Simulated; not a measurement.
# O4Cl2Cd2Bi2, r2SCAN: a self-consistent calculation at fixed positions

Program: an electronic-structure code (development build), plane waves with its own PAW datasets. The cell is strained, with displaced atoms. It was generated, and needn't be a real material.

## Input

Lengths are in Å, energies in eV and positions fractional. Keys for the starting density, mixing and convergence are left out.

```yaml
crystal:
  lattice:
    - [7.522121, 0.038037, 0.007299]
    - [0.020752, 4.075518, -0.005058]
    - [-1.194866, -0.013325, 5.888004]
  atoms:
    - { symbol: O, position: [0.862035, 0.221701, 0.490067] }
    - { symbol: O, position: [0.13293, 0.753627, 0.485406] }
    - { symbol: O, position: [0.396378, 0.245237, 0.553028] }
    - { symbol: O, position: [0.600188, 0.751999, 0.466157] }
    - { symbol: Cl, position: [0.810482, 0.760658, 0.03744] }
    - { symbol: Cl, position: [0.181825, 0.246121, 0.976891] }
    - { symbol: Cd, position: [0.916556, 0.733521, 0.665497] }
    - { symbol: Cd, position: [0.09463, 0.251343, 0.336323] }
    - { symbol: Bi, position: [0.58848, 0.264982, 0.318467] }
    - { symbol: Bi, position: [0.388665, 0.759804, 0.689419] }
kpoints:
  mp_grid: { grid: [3, 5, 3], shift: [0.0, 0.0, 0.0] }
magnetization:
  spin_polarized: false
scf:
  occupations: { method: fermi_dirac, width: 0.0164 }
  lower_state_search: "off"
hamiltonian:
  pseudopotentials: { kind: paw }
  xc: r2scan
basis:
  ecutwfc: 500
```

## Result

- Free energy: -45802.7048 eV per cell, -4580.2705 eV per atom (its zero depends on the PAW datasets)
- Energy extrapolated to zero smearing: -45802.7048 eV per cell
- Valence electrons: 108
- k-points at the start of the run: 23
- Spin: not polarised

Electrons near each atom are the smooth valence density's integral over a sphere (radii in Å: O 0.95, Cl 1.28, Cd 1.40, Bi 1.40). The spheres may overlap, only waves up to 11 Å⁻¹ are summed, and the values aren't ionic charges.

| Atom | Electrons |
|---|---|
| O 1 | 5.71 |
| O 2 | 5.76 |
| O 3 | 5.76 |
| O 4 | 5.72 |
| Cl 5 | 6.24 |
| Cl 6 | 6.28 |
| Cd 7 | 18.71 |
| Cd 8 | 18.84 |
| Bi 9 | 12.82 |
| Bi 10 | 12.86 |

Long-wave Fourier components of the smooth valence density, as its integral over the cell times exp(-iG·r), in electrons:

| h k l | d, Å | Re | Im |
|---|---|---|---|
| 1 0 0 | 7.373 | 13.5 | -2.41 |
| 0 0 1 | 5.889 | -38.1 | -0.41 |
| 1 0 -1 | 5.122 | -2.36 | 0.60 |
| 1 0 1 | 4.213 | -2.45 | 0.72 |
| 0 1 0 | 4.075 | -0.38 | 0.01 |
| 2 0 0 | 3.687 | 14.3 | -0.32 |
| 1 1 0 | 3.581 | -12.0 | 0.34 |
| 1 -1 0 | 3.553 | 11.0 | -1.91 |
| 2 0 -1 | 3.447 | 23.8 | 0.51 |
| 0 1 -1 | 3.355 | 36.6 | 0.32 |
| 0 1 1 | 3.347 | -36.2 | 0.25 |
| 1 1 -1 | 3.203 | 4.02 | 0.30 |
| 1 -1 -1 | 3.176 | -5.11 | 4.28 |
| 0 0 2 | 2.945 | -0.58 | 0.56 |

This state isn't known to be the ground state.
